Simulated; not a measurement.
# I6K2Pt, PBE: a self-consistent calculation at fixed positions

Program: an electronic-structure code (development build), plane waves with its own PAW datasets. The cell is a slab in vacuum. It was generated, and needn't be a real material.

## Input

Lengths are in Å, energies in eV and positions fractional. Keys for the starting density, mixing and convergence are left out.

```yaml
crystal:
  lattice:
    - [7.947584, 0.0, 0.0]
    - [3.870552, -7.022541, 0.0]
    - [0.0, 0.0, 17.093341]
  atoms:
    - { symbol: I, position: [0.28229, 0.82905, 0.061764] }
    - { symbol: I, position: [0.938305, 0.44386, 0.25632] }
    - { symbol: I, position: [0.852736, 0.255693, 0.058101] }
    - { symbol: I, position: [0.444908, 0.953548, 0.232231] }
    - { symbol: I, position: [0.403842, 0.499249, 0.238311] }
    - { symbol: I, position: [0.817353, 0.819375, 0.048657] }
    - { symbol: K, position: [0.254376, 0.363874, 0.035471] }
    - { symbol: K, position: [0.917125, 0.05075, 0.235726] }
    - { symbol: Pt, position: [0.243398, 0.305068, 0.320372] }
kpoints:
  mp_grid: { grid: [3, 3, 1], shift: [0.5, 0.5, 0.0] }
magnetization:
  spin_polarized: false
scf:
  occupations: { method: fermi_dirac }
  lower_state_search: "off"
hamiltonian:
  pseudopotentials: { kind: paw }
  xc: pbe
basis:
  ecutwfc: 420
```

## Result

- Free energy: -60678.2466 eV per cell, -6742.0274 eV per atom (its zero depends on the PAW datasets)
- Energy extrapolated to zero smearing: -60678.0625 eV per cell
- Valence electrons: 138
- k-points at the start of the run: 5
- Spin: not polarised

Electrons near each atom are the smooth valence density's integral over a sphere (radii in Å: I 1.40, K 1.40, Pt 1.40). The spheres may overlap, only waves up to 11 Å⁻¹ are summed, and the values aren't ionic charges.

| Atom | Electrons |
|---|---|
| I 1 | 14.98 |
| I 2 | 15.18 |
| I 3 | 15.01 |
| I 4 | 14.98 |
| I 5 | 15.00 |
| I 6 | 14.99 |
| K 7 | 7.77 |
| K 8 | 7.81 |
| Pt 9 | 16.84 |

Long-wave Fourier components of the smooth valence density, as its integral over the cell times exp(-iG·r), in electrons:

| h k l | d, Å | Re | Im |
|---|---|---|---|
| 0 0 1 | 17.093 | 51.2 | -93.8 |
| 0 0 2 | 8.547 | -22.0 | -27.3 |
| 0 1 0 | 7.022 | -5.00 | -12.3 |
| 1 0 0 | 6.960 | 6.77 | -16.8 |
| 1 1 0 | 6.873 | -11.0 | -7.02 |
| 0 1 1 | 6.496 | -2.98 | 21.8 |
| 0 1 -1 | 6.496 | 26.0 | 3.37 |
| 1 0 1 | 6.446 | -8.77 | 10.7 |
| 1 0 -1 | 6.446 | 26.1 | 7.73 |
| 1 1 1 | 6.377 | 6.93 | 9.03 |
| 1 1 -1 | 6.377 | 21.0 | -16.6 |
| 0 0 3 | 5.698 | 33.7 | 10.6 |
| 0 1 2 | 5.426 | 32.0 | 3.34 |
| 0 1 -2 | 5.426 | -0.29 | 29.6 |

This state isn't known to be the ground state.
